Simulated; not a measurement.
# Cr2Te2, r2SCAN +U: a self-consistent calculation at fixed positions

Program: an electronic-structure code (development build), plane waves with its own PAW datasets. The cell is a known structure type with other elements put in, at an estimated volume. It was generated, and needn't be a real material.

## Input

Lengths are in Å, energies in eV and positions fractional. Keys for the starting density, mixing and convergence are left out.

```yaml
crystal:
  lattice:
    - [2.95156261, 2.95156261, 0.0]
    - [-2.95156261, 2.95156261, 0.0]
    - [0.0, 0.0, 5.90312523]
  atoms:
    - { symbol: Cr, position: [0.0, 0.0, 0.0], spin: 4.0 }
    - { symbol: Cr, position: [0.5, 0.5, 0.5], spin: 4.0 }
    - { symbol: Te, position: [0.0, 0.0, 0.5] }
    - { symbol: Te, position: [0.5, 0.5, 0.0] }
kpoints:
  mp_grid: { grid: [4, 4, 3], shift: [0.0, 0.0, 0.0] }
magnetization:
  spin_polarized: true
scf:
  occupations: { method: gaussian, width: 0.0197 }
hamiltonian:
  pseudopotentials: { kind: paw }
  xc: r2scan
  hubbard:
    projectors: all-electron-ortho-atomic
    sites: [{ species: Cr, l: d, u_eff: 6.06 }]
basis:
  ecutwfc: 500
```

## Result

- Free energy: -20753.1046 eV per cell, -5188.2762 eV per atom (its zero depends on the PAW datasets)
- Energy extrapolated to zero smearing: -20753.1044 eV per cell
- Valence electrons: 60
- k-points at the start of the run: 12
- Spin: collinear
- Total spin moment of the cell: about 8.0 μB

Electrons near each atom are the smooth valence density's integral over a sphere (radii in Å: Cr 1.40, Te 1.40). The spheres may overlap, only waves up to 11 Å⁻¹ are summed, and the values aren't ionic charges. The spin moments are the program's own, from other spheres that don't overlap.

| Atom | Electrons | Spin moment, μB |
|---|---|---|
| Cr 1 | 12.90 | 4.26 |
| Cr 2 | 12.90 | 4.26 |
| Te 3 | 14.15 | -0.47 |
| Te 4 | 14.15 | -0.47 |

Long-wave Fourier components of the smooth valence density, as the integral over the cell of the density times exp(-iG·r), in electrons:

| h k l | d, Å | Re | Im |
|---|---|---|---|
| 1 0 1 | 3.408 | -0.53 | 0.00 |
| 1 0 -1 | 3.408 | -0.53 | 0.00 |
| 0 1 1 | 3.408 | -0.53 | 0.00 |
| 0 1 -1 | 3.408 | -0.53 | 0.00 |
| 0 0 2 | 2.952 | 37.2 | 0.00 |
| 1 -1 0 | 2.952 | 37.1 | 0.00 |
| 1 1 0 | 2.952 | 37.1 | 0.00 |
| 1 1 2 | 2.087 | 26.8 | 0.00 |
| 1 1 -2 | 2.087 | 26.8 | 0.00 |
| 1 -1 2 | 2.087 | 26.8 | 0.00 |
| 1 -1 -2 | 2.087 | 26.8 | 0.00 |
| 2 0 0 | 2.087 | 26.8 | 0.00 |
| 0 2 0 | 2.087 | 26.8 | 0.00 |
| 0 1 3 | 1.780 | 1.81 | 0.00 |

This state isn't known to be the ground state.
